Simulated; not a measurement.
# Cl8Be4, PBE: a self-consistent calculation at fixed positions

Program: an electronic-structure code (development build), plane waves with its own PAW datasets. The cell is strained, with displaced atoms. It was generated, and needn't be a real material.

## Input

Lengths are in Å, energies in eV and positions fractional. Keys for the starting density, mixing and convergence are left out.

```yaml
crystal:
  lattice:
    - [2.646804, 4.77662, 7.617666]
    - [5.275996, -0.003469, 0.008105]
    - [2.630771, 4.977954, -2.659734]
  atoms:
    - { symbol: Cl, position: [0.070069, 0.064715, 0.135301] }
    - { symbol: Cl, position: [0.577222, 0.080601, 0.67183] }
    - { symbol: Cl, position: [0.425877, 0.869331, 0.33067] }
    - { symbol: Cl, position: [0.935111, 0.848681, 0.831414] }
    - { symbol: Cl, position: [0.168146, 0.353479, 0.600099] }
    - { symbol: Cl, position: [0.716596, 0.371028, 0.074727] }
    - { symbol: Cl, position: [0.282722, 0.698118, 0.961912] }
    - { symbol: Cl, position: [0.808816, 0.701042, 0.426451] }
    - { symbol: Be, position: [0.141313, 0.970071, 0.891358] }
    - { symbol: Be, position: [0.631739, 0.017951, 0.398701] }
    - { symbol: Be, position: [0.363228, 0.954433, 0.622956] }
    - { symbol: Be, position: [0.86357, 0.015211, 0.14134] }
kpoints:
  mp_grid: { grid: [2, 4, 3], shift: [0.5, 0.5, 0.0] }
magnetization:
  spin_polarized: false
scf:
  occupations: { method: fermi_dirac }
  lower_state_search: "off"
hamiltonian:
  pseudopotentials: { kind: paw }
  xc: pbe
basis:
  ecutwfc: 420
```

## Result

- Free energy: -9020.2524 eV per cell, -751.6877 eV per atom (its zero depends on the PAW datasets)
- Energy extrapolated to zero smearing: -9020.2524 eV per cell
- Valence electrons: 64
- k-points at the start of the run: 12
- Spin: not polarised

Electrons near each atom are the smooth valence density's integral over a sphere (radii in Å: Cl 1.28, Be 1.31). The spheres may overlap, only waves up to 11 Å⁻¹ are summed, and the values aren't ionic charges.

| Atom | Electrons |
|---|---|
| Cl 1 | 6.46 |
| Cl 2 | 6.31 |
| Cl 3 | 6.23 |
| Cl 4 | 6.20 |
| Cl 5 | 6.21 |
| Cl 6 | 6.28 |
| Cl 7 | 6.48 |
| Cl 8 | 6.34 |
| Be 9 | 3.83 |
| Be 10 | 2.52 |
| Be 11 | 1.92 |
| Be 12 | 2.63 |

Long-wave Fourier components of the smooth valence density, as its integral over the cell times exp(-iG·r), in electrons:

| h k l | d, Å | Re | Im |
|---|---|---|---|
| 1 0 0 | 8.967 | 3.25 | 0.27 |
| 0 0 1 | 5.634 | 1.93 | 0.37 |
| 1 0 1 | 4.927 | 9.63 | -0.27 |
| 0 1 0 | 4.654 | 10.2 | 5.71 |
| 1 1 1 | 4.649 | 9.48 | -6.90 |
| 1 0 -1 | 4.628 | 3.44 | -3.22 |
| 1 1 0 | 4.590 | 0.05 | -0.51 |
| 0 1 1 | 4.577 | 1.51 | 0.42 |
| 2 0 0 | 4.484 | -3.66 | -1.41 |
| 2 1 1 | 3.788 | 4.53 | -2.68 |
| 1 -1 0 | 3.786 | -1.71 | -1.12 |
| 2 1 0 | 3.686 | -2.94 | -0.13 |
| 1 -1 -1 | 3.675 | 0.89 | -3.53 |
| 2 0 1 | 3.633 | 1.46 | 1.17 |

This state isn't known to be the ground state.
